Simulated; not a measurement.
# Cu2Ti4S7, r2SCAN: a self-consistent calculation at fixed positions

Program: an electronic-structure code (development build), plane waves with its own PAW datasets. The cell is a crystal's, with a point defect. It was generated, and needn't be a real material.

## Input

Lengths are in Å, energies in eV and positions fractional. Keys for the starting density, mixing and convergence are left out.

```yaml
crystal:
  lattice:
    - [-0.022401, 5.125475, 5.105358]
    - [5.102771, -0.0037, 5.086657]
    - [5.040536, 5.04454, 0.058534]
  atoms:
    - { symbol: Cu, position: [0.132504, 0.131183, 0.113249] }
    - { symbol: Cu, position: [0.869211, 0.834983, 0.872799] }
    - { symbol: Ti, position: [0.498006, 0.446576, 0.508754] }
    - { symbol: Ti, position: [0.018978, 0.532936, 0.515703] }
    - { symbol: Ti, position: [0.499778, 0.461168, 0.01159] }
    - { symbol: Ti, position: [0.476474, 0.029179, 0.513575] }
    - { symbol: S, position: [0.243578, 0.284963, 0.239591] }
    - { symbol: S, position: [0.27922, 0.744346, 0.75589] }
    - { symbol: S, position: [0.247333, 0.222186, 0.741947] }
    - { symbol: S, position: [0.713426, 0.251663, 0.76499] }
    - { symbol: S, position: [0.722834, 0.785232, 0.690171] }
    - { symbol: S, position: [0.229338, 0.762765, 0.279925] }
    - { symbol: S, position: [0.721378, 0.770129, 0.239236] }
kpoints:
  mp_grid: { grid: [3, 3, 3], shift: [0.5, 0.5, 0.0] }
magnetization:
  spin_polarized: false
scf:
  occupations: { method: fermi_dirac }
  lower_state_search: "off"
hamiltonian:
  pseudopotentials: { kind: paw }
  xc: r2scan
basis:
  ecutwfc: 500
```

## Result

- Free energy: -29632.2725 eV per cell, -2279.4056 eV per atom (its zero depends on the PAW datasets)
- Energy extrapolated to zero smearing: -29632.1370 eV per cell
- Valence electrons: 128
- k-points at the start of the run: 14
- Spin: not polarised

Electrons near each atom are the smooth valence density's integral over a sphere (radii in Å: Cu 1.40, Ti 1.40, S 1.32). The spheres may overlap, only waves up to 11 Å⁻¹ are summed, and the values aren't ionic charges.

| Atom | Electrons |
|---|---|
| Cu 1 | 18.70 |
| Cu 2 | 18.66 |
| Ti 3 | 10.68 |
| Ti 4 | 10.99 |
| Ti 5 | 10.92 |
| Ti 6 | 11.21 |
| S 7 | 5.50 |
| S 8 | 5.38 |
| S 9 | 5.75 |
| S 10 | 5.43 |
| S 11 | 5.64 |
| S 12 | 5.51 |
| S 13 | 5.34 |

Long-wave Fourier components of the smooth valence density, as its integral over the cell times exp(-iG·r), in electrons:

| h k l | d, Å | Re | Im |
|---|---|---|---|
| 1 0 0 | 5.911 | 0.53 | -8.05 |
| 0 1 0 | 5.882 | 3.07 | 1.65 |
| 1 1 1 | 5.877 | -6.07 | -5.41 |
| 0 0 1 | 5.787 | 3.56 | 7.30 |
| 1 0 1 | 5.086 | -4.13 | 0.22 |
| 0 1 1 | 5.082 | 0.20 | -0.73 |
| 1 1 0 | 5.066 | -11.2 | 9.13 |
| 1 -1 0 | 3.625 | 33.9 | -9.64 |
| 2 1 1 | 3.617 | -35.5 | -10.7 |
| 1 2 1 | 3.603 | -25.2 | -5.60 |
| 1 0 -1 | 3.574 | 33.9 | 2.14 |
| 1 1 2 | 3.565 | -26.8 | 8.24 |
| 0 1 -1 | 3.562 | 26.3 | -0.64 |
| 2 0 1 | 3.091 | -35.9 | -2.10 |

This state isn't known to be the ground state.
